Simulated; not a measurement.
# Ge2Pt4O8, RPBE: a self-consistent calculation at fixed positions

Program: an electronic-structure code (development build), plane waves with its own PAW datasets. The cell is a known structure type with other elements put in, then strained and with its atoms displaced. It was generated, and needn't be a real material.

## Input

Lengths are in Å, energies in eV and positions fractional. Keys for the starting density, mixing and convergence are left out.

```yaml
crystal:
  lattice:
    - [5.694827, -0.00836, -0.03479]
    - [-2.648797, 5.639442, 0.01191]
    - [-1.691939, -1.509471, 4.697979]
  atoms:
    - { symbol: Ge, position: [0.751534, 0.862876, 0.136936] }
    - { symbol: Ge, position: [0.246653, 0.137615, 0.85461] }
    - { symbol: Pt, position: [0.99957, 0.501733, 0.497003] }
    - { symbol: Pt, position: [0.500743, 0.998505, 0.49886] }
    - { symbol: Pt, position: [0.995849, 0.500347, 0.995997] }
    - { symbol: Pt, position: [0.499459, 0.496818, 0.490465] }
    - { symbol: O, position: [0.60188, 0.290812, 0.353345] }
    - { symbol: O, position: [0.407866, 0.720184, 0.652152] }
    - { symbol: O, position: [0.333497, 0.505871, 0.123524] }
    - { symbol: O, position: [0.661229, 0.497778, 0.875062] }
    - { symbol: O, position: [0.166318, 0.849212, 0.172112] }
    - { symbol: O, position: [0.831324, 0.142765, 0.824215] }
    - { symbol: O, position: [0.125734, 0.275718, 0.482562] }
    - { symbol: O, position: [0.867235, 0.722422, 0.511489] }
kpoints:
  mp_grid: { grid: [4, 4, 4], shift: [0.5, 0.0, 0.0] }
magnetization:
  spin_polarized: false
scf:
  occupations: { method: gaussian, width: 0.0819 }
  lower_state_search: "off"
hamiltonian:
  pseudopotentials: { kind: paw }
  xc: rpbe
basis:
  ecutwfc: 420
```

## Result

- Free energy: -63283.8441 eV per cell, -4520.2746 eV per atom (its zero depends on the PAW datasets)
- Energy extrapolated to zero smearing: -63283.8333 eV per cell
- Valence electrons: 148
- k-points at the start of the run: 32
- Spin: not polarised

Electrons near each atom are the smooth valence density's integral over a sphere (radii in Å: Ge 1.40, Pt 1.40, O 0.95). The spheres may overlap, only waves up to 11 Å⁻¹ are summed, and the values aren't ionic charges.

| Atom | Electrons |
|---|---|
| Ge 1 | 12.52 |
| Ge 2 | 12.51 |
| Pt 3 | 18.37 |
| Pt 4 | 18.06 |
| Pt 5 | 18.43 |
| Pt 6 | 18.75 |
| O 7 | 6.01 |
| O 8 | 5.93 |
| O 9 | 5.95 |
| O 10 | 5.92 |
| O 11 | 5.84 |
| O 12 | 5.82 |
| O 13 | 5.84 |
| O 14 | 5.87 |

Long-wave Fourier components of the smooth valence density, as its integral over the cell times exp(-iG·r), in electrons:

| h k l | d, Å | Re | Im |
|---|---|---|---|
| 0 1 0 | 5.362 | -22.9 | 0.38 |
| 1 -1 0 | 4.943 | -7.76 | -0.20 |
| 0 0 1 | 4.686 | -18.2 | -0.47 |
| 1 0 0 | 4.663 | -1.09 | 0.80 |
| 1 0 -1 | 4.359 | 16.8 | -0.38 |
| 0 1 -1 | 4.232 | -4.03 | -0.62 |
| 1 -1 -1 | 3.725 | 6.39 | 0.56 |
| 1 -1 1 | 3.148 | 9.62 | 0.09 |
| 1 1 -1 | 3.119 | -16.6 | 1.12 |
| 0 1 1 | 3.089 | 16.6 | 1.69 |
| 1 -2 0 | 3.080 | 7.19 | 1.89 |
| 1 1 0 | 2.879 | -22.6 | -0.33 |
| 1 0 1 | 2.769 | 23.1 | 0.51 |
| 2 -1 -1 | 2.760 | -29.2 | -0.24 |

This state isn't known to be the ground state.
